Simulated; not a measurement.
# NiY, a composed functional: a self-consistent calculation at fixed positions

Program: an electronic-structure code (development build), plane waves with its own PAW datasets. The cell is a known structure type with other elements put in, at an estimated volume. It was generated, and needn't be a real material.

## Input

Lengths are in Å, energies in eV and positions fractional. Keys for the starting density, mixing and convergence are left out.

```yaml
crystal:
  lattice:
    - [3.407695, 0.0, 0.0]
    - [0.0, 3.407695, 0.0]
    - [0.0, 0.0, 3.407695]
  atoms:
    - { symbol: Ni, position: [0.0, 0.0, 0.0] }
    - { symbol: "Y", position: [0.5, 0.5, 0.5] }
kpoints:
  mp_grid: { grid: [3, 3, 3], shift: [0, 0, 0] }
magnetization:
  spin_polarized: false
scf:
  occupations: { method: methfessel_paxton, width: 0.0146 }
hamiltonian:
  pseudopotentials: { kind: paw }
  xc: { preset: r2scan0, exx: 0.206 }
basis:
  ecutwfc: 500
```

## Result

The hybrid ran on the mesh above. Its free energy and density were then corrected to a 5×5×5 mesh, by adding the change that an r2SCAN run showed between the two meshes.

- Free energy: -9702.5212 eV per cell, -4851.2606 eV per atom (its zero depends on the PAW datasets)
- Valence electrons: 29
- k-points at the start of the run: 4
- Spin: not polarised

Electrons near each atom are the smooth valence density's integral over a sphere (radii in Å: Ni 1.38, Y 1.40). The spheres may overlap, only waves up to 11 Å⁻¹ are summed, and the values aren't ionic charges.

| Atom | Electrons |
|---|---|
| Ni 1 | 17.60 |
| Y 2 | 8.80 |

Long-wave Fourier components of the smooth valence density, as the integral over the cell of the density times exp(-iG·r), in electrons:

| h k l | d, Å | Re | Im |
|---|---|---|---|
| 0 0 1 | 3.408 | 8.58 | 0.00 |
| 0 1 0 | 3.408 | 8.58 | 0.00 |
| 1 0 0 | 3.408 | 8.58 | 0.00 |
| 0 1 1 | 2.410 | 16.0 | 0.00 |
| 0 1 -1 | 2.410 | 16.0 | 0.00 |
| 1 0 1 | 2.410 | 16.0 | 0.00 |
| 1 0 -1 | 2.410 | 16.0 | 0.00 |
| 1 1 0 | 2.410 | 16.0 | 0.00 |
| 1 -1 0 | 2.410 | 16.0 | 0.00 |
| 1 1 1 | 1.967 | 7.52 | 0.00 |
| 1 1 -1 | 1.967 | 7.52 | 0.00 |
| 1 -1 1 | 1.967 | 7.52 | 0.00 |
| 1 -1 -1 | 1.967 | 7.52 | 0.00 |
| 0 0 2 | 1.704 | 11.0 | 0.00 |

This state isn't known to be the ground state. Spin polarisation was switched off, and a magnetic state may lie much lower.
